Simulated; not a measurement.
# NiSnF6, r2SCAN: a self-consistent calculation at fixed positions

Program: an electronic-structure code (development build), plane waves with its own PAW datasets. The cell is strained, with displaced atoms. It was generated, and needn't be a real material.

## Input

Lengths are in Å, energies in eV and positions fractional. Keys for the starting density, mixing and convergence are left out.

```yaml
crystal:
  lattice:
    - [2.717544, 4.460346, 0.079447]
    - [-2.542027, 4.359011, 0.25807]
    - [-2.75959, 1.592743, 4.355465]
  atoms:
    - { symbol: Ni, position: [0.504213, 0.970443, 0.561493] }
    - { symbol: Sn, position: [0.999122, 0.995695, 0.975923] }
    - { symbol: F, position: [0.406729, 0.633575, 0.212829] }
    - { symbol: F, position: [0.032379, 0.186018, 0.25864] }
    - { symbol: F, position: [0.785056, 0.790744, 0.231696] }
    - { symbol: F, position: [0.63591, 0.37414, 0.796804] }
    - { symbol: F, position: [0.965957, 0.840607, 0.771215] }
    - { symbol: F, position: [0.189519, 0.202819, 0.786503] }
kpoints:
  mp_grid: { grid: [4, 5, 4], shift: [0.5, 0.0, 0.5] }
magnetization:
  spin_polarized: true
scf:
  occupations: { method: fermi_dirac }
hamiltonian:
  pseudopotentials: { kind: paw }
  xc: r2scan
basis:
  ecutwfc: 500
```

## Result

- Free energy: -16737.2620 eV per cell, -2092.1577 eV per atom (its zero depends on the PAW datasets)
- Energy extrapolated to zero smearing: -16737.2619 eV per cell
- Valence electrons: 74
- k-points at the start of the run: 40
- Spin: collinear
- Total spin moment of the cell: about 2.0 μB

Electrons near each atom are the smooth valence density's integral over a sphere (radii in Å: Ni 1.38, Sn 1.40, F 0.96). The spheres may overlap, only waves up to 11 Å⁻¹ are summed, and the values aren't ionic charges. The spin moments are the program's own, from other spheres that don't overlap.

| Atom | Electrons | Spin moment, μB |
|---|---|---|
| Ni 1 | 16.42 | 1.77 |
| Sn 2 | 15.35 | 0.00 |
| F 3 | 6.84 | 0.03 |
| F 4 | 6.68 | 0.06 |
| F 5 | 6.77 | 0.03 |
| F 6 | 7.00 | 0.03 |
| F 7 | 6.91 | 0.02 |
| F 8 | 6.93 | 0.03 |

Long-wave Fourier components of the smooth valence density, as the integral over the cell of the density times exp(-iG·r), in electrons:

| h k l | d, Å | Re | Im |
|---|---|---|---|
| 0 1 1 | 4.312 | 3.55 | 5.86 |
| 1 0 0 | 4.284 | 1.74 | 2.05 |
| 0 0 1 | 4.192 | 1.87 | 6.71 |
| 1 1 0 | 4.048 | 0.33 | -5.31 |
| 1 0 -1 | 3.749 | 20.3 | 2.05 |
| 1 1 1 | 3.749 | 18.6 | 0.27 |
| 0 1 0 | 3.452 | 23.3 | 2.64 |
| 0 1 2 | 2.697 | 22.8 | -4.03 |
| 1 -1 -1 | 2.623 | 4.30 | 0.53 |
| 2 1 0 | 2.607 | 4.60 | 2.87 |
| 1 0 1 | 2.568 | 18.3 | -2.08 |
| 1 2 1 | 2.512 | 10.3 | 1.01 |
| 1 1 -1 | 2.464 | 23.4 | 4.16 |
| 1 -1 -2 | 2.301 | -23.4 | -11.2 |

This state isn't known to be the ground state.
